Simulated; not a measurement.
# Cl4Ge4Mg2, PBE: a self-consistent calculation at fixed positions

Program: an electronic-structure code (development build), plane waves with its own PAW datasets. The cell is a known structure type with other elements put in, at an estimated volume. It was generated, and needn't be a real material.

## Input

Lengths are in Å, energies in eV and positions fractional. Keys for the starting density, mixing and convergence are left out.

```yaml
crystal:
  lattice:
    - [7.199954, 0.0, 0.0]
    - [0.0, 7.199954, 0.0]
    - [0.0, 0.0, 4.240606]
  atoms:
    - { symbol: Cl, position: [0.17829, 0.67829, 0.5] }
    - { symbol: Cl, position: [0.32171, 0.17829, 0.5] }
    - { symbol: Cl, position: [0.82171, 0.32171, 0.5] }
    - { symbol: Cl, position: [0.67829, 0.82171, 0.5] }
    - { symbol: Ge, position: [0.37965, 0.87966, 0.0] }
    - { symbol: Ge, position: [0.12034, 0.37965, 0.0] }
    - { symbol: Ge, position: [0.62035, 0.12034, 0.0] }
    - { symbol: Ge, position: [0.87966, 0.62035, 0.0] }
    - { symbol: Mg, position: [0.0, 0.0, 0.0] }
    - { symbol: Mg, position: [0.5, 0.5, 0.0] }
kpoints:
  mp_grid: { grid: [3, 3, 4], shift: [0.0, 0.0, 0.5] }
magnetization:
  spin_polarized: false
scf:
  occupations: { method: gaussian, width: 0.0202 }
  lower_state_search: "off"
hamiltonian:
  pseudopotentials: { kind: paw }
  xc: pbe
basis:
  ecutwfc: 420
```

## Result

- Free energy: -25346.2620 eV per cell, -2534.6262 eV per atom (its zero depends on the PAW datasets)
- Energy extrapolated to zero smearing: -25346.2614 eV per cell
- Valence electrons: 104
- k-points at the start of the run: 6
- Spin: not polarised

Electrons near each atom are the smooth valence density's integral over a sphere (radii in Å: Cl 1.28, Ge 1.40, Mg 1.40). The spheres may overlap, only waves up to 11 Å⁻¹ are summed, and the values aren't ionic charges.

| Atom | Electrons |
|---|---|
| Cl 1 | 6.15 |
| Cl 2 | 6.15 |
| Cl 3 | 6.15 |
| Cl 4 | 6.15 |
| Ge 5 | 12.67 |
| Ge 6 | 12.67 |
| Ge 7 | 12.67 |
| Ge 8 | 12.67 |
| Mg 9 | 8.72 |
| Mg 10 | 8.72 |

Long-wave Fourier components of the smooth valence density, as its integral over the cell times exp(-iG·r), in electrons:

| h k l | d, Å | Re | Im |
|---|---|---|---|
| 1 1 0 | 5.091 | -12.5 | 0.00 |
| 1 -1 0 | 5.091 | -12.5 | 0.00 |
| 0 0 1 | 4.241 | 41.8 | 0.00 |
| 0 2 0 | 3.600 | 6.64 | 0.00 |
| 2 0 0 | 3.600 | 6.64 | 0.00 |
| 1 1 1 | 3.258 | -3.68 | 0.00 |
| 1 1 -1 | 3.258 | -3.68 | 0.00 |
| 1 -1 1 | 3.258 | -3.68 | 0.00 |
| 1 -1 -1 | 3.258 | -3.68 | 0.00 |
| 1 2 0 | 3.220 | 16.3 | 0.00 |
| 1 -2 0 | 3.220 | -16.3 | 0.00 |
| 2 1 0 | 3.220 | -16.3 | 0.00 |
| 2 -1 0 | 3.220 | 16.3 | 0.00 |
| 0 2 1 | 2.744 | 23.3 | 0.00 |

This state isn't known to be the ground state.
